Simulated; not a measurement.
# Zn2S2, r2SCAN: a self-consistent calculation at fixed positions

Program: an electronic-structure code (development build), plane waves with its own PAW datasets. The cell is a known structure type with other elements put in, at an estimated volume. It was generated, and needn't be a real material.

## Input

Lengths are in Å, energies in eV and positions fractional. Keys for the starting density, mixing and convergence are left out.

```yaml
crystal:
  lattice:
    - [1.886916, 3.268234, 0.0]
    - [-1.886916, 3.268234, 0.0]
    - [0.0, 0.0, 6.19174]
  atoms:
    - { symbol: Zn, position: [0.33333, 0.33334, 0.0] }
    - { symbol: Zn, position: [0.66666, 0.66667, 0.5] }
    - { symbol: S, position: [0.33333, 0.33334, 0.385] }
    - { symbol: S, position: [0.66666, 0.66667, 0.885] }
kpoints:
  mp_grid: { grid: [6, 6, 3], shift: [0.0, 0.0, 0.0] }
magnetization:
  spin_polarized: false
scf:
  occupations: { method: fermi_dirac }
  lower_state_search: "off"
hamiltonian:
  pseudopotentials: { kind: paw }
  xc: r2scan
basis:
  ecutwfc: 500
```

## Result

- Free energy: -8466.8465 eV per cell, -2116.7116 eV per atom (its zero depends on the PAW datasets)
- Energy extrapolated to zero smearing: -8466.8465 eV per cell
- Valence electrons: 36
- k-points at the start of the run: 14
- Spin: not polarised

Electrons near each atom are the smooth valence density's integral over a sphere (radii in Å: Zn 1.40, S 1.32). The spheres may overlap, only waves up to 11 Å⁻¹ are summed, and the values aren't ionic charges.

| Atom | Electrons |
|---|---|
| Zn 1 | 11.57 |
| Zn 2 | 11.57 |
| S 3 | 5.51 |
| S 4 | 5.51 |

Long-wave Fourier components of the smooth valence density, as its integral over the cell times exp(-iG·r), in electrons:

| h k l | d, Å | Re | Im |
|---|---|---|---|
| 1 1 0 | 3.268 | -11.8 | 0.00 |
| 0 1 0 | 3.268 | -11.8 | 0.00 |
| 1 0 0 | 3.268 | -11.8 | 0.00 |
| 0 0 2 | 3.096 | 17.8 | 5.58 |
| 0 1 1 | 2.890 | -2.85 | -11.1 |
| 0 1 -1 | 2.890 | 2.85 | -11.1 |
| 1 0 1 | 2.890 | -2.85 | -11.1 |
| 1 0 -1 | 2.890 | 2.85 | -11.1 |
| 1 1 1 | 2.890 | 2.85 | 11.1 |
| 1 1 -1 | 2.890 | -2.85 | 11.1 |
| 0 1 2 | 2.248 | -7.21 | -1.28 |
| 0 1 -2 | 2.248 | -7.21 | 1.28 |
| 1 0 2 | 2.248 | -7.21 | -1.28 |
| 1 0 -2 | 2.248 | -7.21 | 1.28 |

This state isn't known to be the ground state.
